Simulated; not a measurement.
# PdCl4Bi2, a composed functional: a self-consistent calculation at fixed positions

Program: an electronic-structure code (development build), plane waves with its own PAW datasets. The cell is a known structure type with other elements put in, at an estimated volume. It was generated, and needn't be a real material.

## Input

Lengths are in Å, energies in eV and positions fractional. Keys for the starting density, mixing and convergence are left out.

```yaml
crystal:
  lattice:
    - [7.29584545, 0.0, 0.0]
    - [0.0, 7.29584545, 0.0]
    - [0.0, 0.0, 4.36141433]
  atoms:
    - { symbol: Pd, position: [0.0, 0.0, 0.0] }
    - { symbol: Cl, position: [0.2278, 0.2278, 0.0] }
    - { symbol: Cl, position: [0.7722, 0.2278, 0.0] }
    - { symbol: Cl, position: [0.7722, 0.7722, 0.0] }
    - { symbol: Cl, position: [0.2278, 0.7722, 0.0] }
    - { symbol: Bi, position: [0.0, 0.5, 0.5] }
    - { symbol: Bi, position: [0.5, 0.0, 0.5] }
kpoints:
  mp_grid: { grid: [3, 3, 4], shift: [0.0, 0.0, 0.5] }
magnetization:
  spin_polarized: false
scf:
  occupations: { method: fermi_dirac }
  lower_state_search: "off"
hamiltonian:
  pseudopotentials: { kind: paw }
  xc: { exchange: { slater: 0.45, rpbe: 0.55 }, correlation: pbe }
basis:
  ecutwfc: 420
```

## Result

- Free energy: -35567.9048 eV per cell, -5081.1293 eV per atom (its zero depends on the PAW datasets)
- Energy extrapolated to zero smearing: -35567.7695 eV per cell
- Valence electrons: 76
- k-points at the start of the run: 6
- Spin: not polarised

Electrons near each atom are the smooth valence density's integral over a sphere (radii in Å: Pd 1.40, Cl 1.28, Bi 1.40). The spheres may overlap, only waves up to 11 Å⁻¹ are summed, and the values aren't ionic charges.

| Atom | Electrons |
|---|---|
| Pd 1 | 17.33 |
| Cl 2 | 6.12 |
| Cl 3 | 6.12 |
| Cl 4 | 6.12 |
| Cl 5 | 6.12 |
| Bi 6 | 12.50 |
| Bi 7 | 12.50 |

Long-wave Fourier components of the smooth valence density, as its integral over the cell times exp(-iG·r), in electrons:

| h k l | d, Å | Re | Im |
|---|---|---|---|
| 0 1 0 | 7.296 | 20.0 | 0.00 |
| 1 0 0 | 7.296 | 20.0 | 0.00 |
| 1 1 0 | 5.159 | -7.36 | 0.00 |
| 1 -1 0 | 5.159 | -7.36 | 0.00 |
| 0 0 1 | 4.361 | 13.3 | 0.00 |
| 0 1 1 | 3.744 | 15.8 | 0.00 |
| 0 1 -1 | 3.744 | 15.8 | 0.00 |
| 1 0 1 | 3.744 | 15.8 | 0.00 |
| 1 0 -1 | 3.744 | 15.8 | 0.00 |
| 0 2 0 | 3.648 | 15.1 | 0.00 |
| 2 0 0 | 3.648 | 15.1 | 0.00 |
| 1 1 1 | 3.331 | 30.0 | 0.00 |
| 1 1 -1 | 3.331 | 30.0 | 0.00 |
| 1 -1 1 | 3.331 | 30.0 | 0.00 |

This state isn't known to be the ground state.
